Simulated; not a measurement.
# Al2Se4Pt, a composed functional: a self-consistent calculation at fixed positions

Program: an electronic-structure code (development build), plane waves with its own PAW datasets. The cell is a known structure type with other elements put in, then strained and with its atoms displaced. It was generated, and needn't be a real material.

## Input

Lengths are in Å, energies in eV and positions fractional. Keys for the starting density, mixing and convergence are left out.

```yaml
crystal:
  lattice:
    - [-0.021138, 5.356152, -0.028475]
    - [5.472513, -0.021138, 0.04576]
    - [2.679539, 2.696224, -5.620678]
  atoms:
    - { symbol: Al, position: [0.735554, 0.235377, 0.506478] }
    - { symbol: Se, position: [0.374986, 0.365597, 0.751747] }
    - { symbol: Se, position: [0.625723, 0.12449, 0.245367] }
    - { symbol: Se, position: [0.882171, 0.871494, 0.75905] }
    - { symbol: Se, position: [0.132482, 0.615902, 0.257585] }
    - { symbol: Pt, position: [0.00242, 0.006256, 0.997678] }
    - { symbol: Al, position: [0.491928, 0.496745, 0.010984] }
kpoints:
  mp_grid: { grid: [4, 4, 3], shift: [0.0, 0.5, 0.5] }
magnetization:
  spin_polarized: false
scf:
  occupations: { method: fermi_dirac }
  lower_state_search: "off"
hamiltonian:
  pseudopotentials: { kind: paw }
  xc:
    exchange: { pbe: { weight: 1.0, kappa: 0.839, mu: 0.1444 } }
    correlation: pbesol
basis:
  ecutwfc: 420
```

## Result

- Free energy: -35221.6264 eV per cell, -5031.6609 eV per atom (its zero depends on the PAW datasets)
- Energy extrapolated to zero smearing: -35221.5276 eV per cell
- Valence electrons: 88
- k-points at the start of the run: 24
- Spin: not polarised

Electrons near each atom are the smooth valence density's integral over a sphere (radii in Å: Al 1.40, Se 1.40, Pt 1.40). The spheres may overlap, only waves up to 11 Å⁻¹ are summed, and the values aren't ionic charges.

| Atom | Electrons |
|---|---|
| Al 1 | 2.31 |
| Se 2 | 15.31 |
| Se 3 | 15.30 |
| Se 4 | 15.26 |
| Se 5 | 15.18 |
| Pt 6 | 17.27 |
| Al 7 | 2.37 |

Long-wave Fourier components of the smooth valence density, as its integral over the cell times exp(-iG·r), in electrons:

| h k l | d, Å | Re | Im |
|---|---|---|---|
| 0 0 1 | 5.628 | 16.1 | 0.16 |
| 0 1 0 | 4.954 | 13.2 | -2.99 |
| 0 1 1 | 4.890 | 14.1 | 1.78 |
| 1 0 1 | 4.856 | 13.0 | 0.58 |
| 1 0 0 | 4.817 | 13.0 | 0.29 |
| 1 -1 0 | 3.842 | 12.9 | 0.19 |
| 1 1 1 | 3.813 | 12.9 | -0.39 |
| 1 -1 1 | 3.202 | 16.3 | 45.5 |
| 1 1 0 | 3.163 | 12.0 | 44.5 |
| 1 1 2 | 3.151 | 11.0 | -45.0 |
| 1 -1 -1 | 3.146 | 10.7 | -44.6 |
| 0 1 -1 | 3.119 | 11.7 | -1.16 |
| 1 0 2 | 3.088 | 11.2 | 3.24 |
| 0 1 2 | 3.071 | 8.87 | -0.14 |

This state isn't known to be the ground state.
